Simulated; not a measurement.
# SnB3O6, PBE: a self-consistent calculation at fixed positions

Program: an electronic-structure code (development build), plane waves with its own PAW datasets. The cell is a known structure type with other elements put in, then strained and with its atoms displaced. It was generated, and needn't be a real material.

## Input

Lengths are in Å, energies in eV and positions fractional. Keys for the starting density, mixing and convergence are left out.

```yaml
crystal:
  lattice:
    - [2.268473, 3.921939, 0.014429]
    - [-2.315918, 3.949331, 0.007558]
    - [-2.292838, 1.338993, 4.831425]
  atoms:
    - { symbol: Sn, position: [0.511653, 0.977314, 0.518228] }
    - { symbol: B, position: [0.283125, 0.475073, 0.799793] }
    - { symbol: B, position: [0.77272, 0.511722, 0.20595] }
    - { symbol: O, position: [0.539963, 0.259384, 0.710106] }
    - { symbol: O, position: [0.214539, 0.823492, 0.712659] }
    - { symbol: O, position: [0.002732, 0.46969, 0.729608] }
    - { symbol: O, position: [0.481322, 0.741066, 0.272967] }
    - { symbol: O, position: [0.727751, 0.236098, 0.263194] }
    - { symbol: O, position: [0.03273, 0.499362, 0.286917] }
    - { symbol: B, position: [0.983461, 0.02919, 0.999206] }
kpoints:
  mp_grid: { grid: [5, 5, 4], shift: [0.0, 0.0, 0.0] }
magnetization:
  spin_polarized: false
scf:
  occupations: { method: gaussian, width: 0.0816 }
  lower_state_search: "off"
hamiltonian:
  pseudopotentials: { kind: paw }
  xc: pbe
basis:
  ecutwfc: 420
```

## Result

- Free energy: -9890.7622 eV per cell, -989.0762 eV per atom (its zero depends on the PAW datasets)
- Energy extrapolated to zero smearing: -9890.7537 eV per cell
- Valence electrons: 59
- k-points at the start of the run: 51
- Spin: not polarised

Electrons near each atom are the smooth valence density's integral over a sphere (radii in Å: Sn 1.40, B 1.15, O 0.95). The spheres may overlap, only waves up to 11 Å⁻¹ are summed, and the values aren't ionic charges.

| Atom | Electrons |
|---|---|
| Sn 1 | 12.84 |
| B 2 | 5.81 |
| B 3 | 6.46 |
| O 4 | 5.91 |
| O 5 | 5.98 |
| O 6 | 5.90 |
| O 7 | 5.85 |
| O 8 | 5.98 |
| O 9 | 6.02 |
| B 10 | 2.08 |

Long-wave Fourier components of the smooth valence density, as its integral over the cell times exp(-iG·r), in electrons:

| h k l | d, Å | Re | Im |
|---|---|---|---|
| 0 0 1 | 4.831 | -13.3 | 0.98 |
| 0 1 1 | 3.840 | -5.72 | 1.23 |
| 1 0 0 | 3.808 | -7.46 | 0.48 |
| 1 1 0 | 3.792 | -5.76 | -0.85 |
| 0 1 0 | 3.490 | -0.19 | -0.48 |
| 1 1 1 | 3.466 | 2.03 | -0.06 |
| 1 0 -1 | 3.454 | 0.73 | -0.42 |
| 0 1 2 | 2.680 | 15.1 | -1.11 |
| 1 0 1 | 2.675 | 15.7 | 0.76 |
| 1 1 -1 | 2.658 | 14.0 | 0.39 |
| 0 0 2 | 2.416 | -15.6 | -2.59 |
| 0 1 -1 | 2.343 | -6.05 | -3.08 |
| 1 1 2 | 2.340 | -6.21 | -0.71 |
| 1 0 -2 | 2.329 | -5.45 | -1.81 |

This state isn't known to be the ground state.
